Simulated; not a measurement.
# F2Se2W2, a composed functional: a self-consistent calculation at fixed positions

Program: an electronic-structure code (development build), plane waves with its own PAW datasets. The cell is a known structure type with other elements put in, at an estimated volume. It was generated, and needn't be a real material.

## Input

Lengths are in Å, energies in eV and positions fractional. Keys for the starting density, mixing and convergence are left out.

```yaml
crystal:
  lattice:
    - [3.655767, 0.0, 0.0]
    - [0.0, 3.655767, 0.0]
    - [0.0, 0.0, 6.649103]
  atoms:
    - { symbol: F, position: [0.75, 0.25, 0.0] }
    - { symbol: F, position: [0.25, 0.75, 0.0] }
    - { symbol: Se, position: [0.25, 0.25, 0.6449] }
    - { symbol: Se, position: [0.75, 0.75, 0.3551] }
    - { symbol: W, position: [0.25, 0.25, 0.22864], spin: 1.0 }
    - { symbol: W, position: [0.75, 0.75, 0.77136], spin: 1.0 }
kpoints:
  mp_grid: { grid: [5, 5, 3], shift: [0, 0, 0] }
magnetization:
  spin_polarized: true
scf:
  occupations: { method: fermi_dirac }
hamiltonian:
  pseudopotentials: { kind: paw }
  xc: { exchange: pbe, correlation: pbe, exx: { coeff: 0.109 } }
basis:
  ecutwfc: 420
```

## Result

- Free energy: -33319.4187 eV per cell, -5553.2365 eV per atom (its zero depends on the PAW datasets)
- Energy extrapolated to zero smearing: -33319.4028 eV per cell
- Valence electrons: 74
- k-points at the start of the run: 12
- Spin: collinear
- Total spin moment of the cell: about 5.8 μB

Electrons near each atom are the smooth valence density's integral over a sphere (radii in Å: F 0.96, Se 1.40, W 1.40). The spheres may overlap, only waves up to 11 Å⁻¹ are summed, and the values aren't ionic charges. The spin moments are the program's own, from other spheres that don't overlap.

| Atom | Electrons | Spin moment, μB |
|---|---|---|
| F 1 | 6.73 | 0.11 |
| F 2 | 6.73 | 0.11 |
| Se 3 | 15.21 | -0.12 |
| Se 4 | 15.21 | -0.12 |
| W 5 | 12.15 | 1.85 |
| W 6 | 12.15 | 1.85 |

Long-wave Fourier components of the smooth valence density, as its integral over the cell times exp(-iG·r), in electrons:

| h k l | d, Å | Re | Im |
|---|---|---|---|
| 0 0 1 | 6.649 | -1.54 | 0.00 |
| 0 0 2 | 3.325 | -10.2 | 0.00 |
| 0 1 1 | 3.204 | 2.34 | 0.00 |
| 0 1 -1 | 3.204 | -2.34 | 0.00 |
| 1 0 1 | 3.204 | 2.34 | 0.00 |
| 1 0 -1 | 3.204 | -2.34 | 0.00 |
| 1 1 0 | 2.585 | -21.6 | 0.00 |
| 1 -1 0 | 2.585 | 21.6 | 0.00 |
| 0 1 2 | 2.460 | -21.1 | 0.00 |
| 0 1 -2 | 2.460 | 21.1 | 0.00 |
| 1 0 2 | 2.460 | -21.1 | 0.00 |
| 1 0 -2 | 2.460 | 21.1 | 0.00 |
| 1 1 1 | 2.409 | 19.4 | 0.00 |
| 1 1 -1 | 2.409 | 19.4 | 0.00 |

This state isn't known to be the ground state.
